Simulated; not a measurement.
# SmNi5, PBE: a self-consistent calculation at fixed positions

Program: an electronic-structure code (development build), plane waves with its own PAW datasets. The cell is a known structure type with other elements put in, at an estimated volume. It was generated, and needn't be a real material.

## Input

Lengths are in Å, energies in eV and positions fractional. Keys for the starting density, mixing and convergence are left out.

```yaml
crystal:
  lattice:
    - [5.03206, 0.0, 0.0]
    - [-2.51603, 4.357893, 0.0]
    - [0.0, 0.0, 3.987822]
  atoms:
    - { symbol: Sm, position: [0.0, 0.0, 0.0] }
    - { symbol: Ni, position: [0.3333, 0.6667, 0.0] }
    - { symbol: Ni, position: [0.6666, 0.3333, 0.0] }
    - { symbol: Ni, position: [0.5, 0.0, 0.5] }
    - { symbol: Ni, position: [0.5, 0.5, 0.5] }
    - { symbol: Ni, position: [0.0, 0.5, 0.5] }
kpoints:
  mp_grid: { grid: [4, 4, 5], shift: [0.0, 0.0, 0.5] }
magnetization:
  spin_polarized: false
scf:
  occupations: { method: fermi_dirac, width: 0.0732 }
  lower_state_search: "off"
hamiltonian:
  pseudopotentials: { kind: paw }
  xc: pbe
basis:
  ecutwfc: 420
```

## Result

- Free energy: -37440.0755 eV per cell, -6240.0126 eV per atom (its zero depends on the PAW datasets)
- Energy extrapolated to zero smearing: -37439.7441 eV per cell
- Valence electrons: 106
- k-points at the start of the run: 21
- Spin: not polarised

Electrons near each atom are the smooth valence density's integral over a sphere (radii in Å: Sm 1.40, Ni 1.38). The spheres may overlap, only waves up to 11 Å⁻¹ are summed, and the values aren't ionic charges.

| Atom | Electrons |
|---|---|
| Sm 1 | 13.74 |
| Ni 2 | 17.82 |
| Ni 3 | 17.82 |
| Ni 4 | 17.81 |
| Ni 5 | 17.81 |
| Ni 6 | 17.81 |

Long-wave Fourier components of the smooth valence density, as its integral over the cell times exp(-iG·r), in electrons:

| h k l | d, Å | Re | Im |
|---|---|---|---|
| 0 1 0 | 4.358 | -19.7 | 0.00 |
| 1 0 0 | 4.358 | -19.7 | 0.00 |
| 1 -1 0 | 4.358 | -19.7 | 0.00 |
| 0 0 1 | 3.988 | -4.27 | 0.00 |
| 0 1 1 | 2.942 | 8.48 | 0.00 |
| 0 1 -1 | 2.942 | 8.48 | 0.00 |
| 1 0 1 | 2.942 | 8.47 | 0.00 |
| 1 0 -1 | 2.942 | 8.47 | 0.00 |
| 1 -1 1 | 2.942 | 8.47 | 0.00 |
| 1 -1 -1 | 2.942 | 8.47 | 0.00 |
| 1 1 0 | 2.516 | 19.3 | 0.01 |
| 1 -2 0 | 2.516 | 19.3 | 0.01 |
| 2 -1 0 | 2.516 | 19.3 | 0.02 |
| 0 2 0 | 2.179 | 28.1 | 0.00 |

This state isn't known to be the ground state.
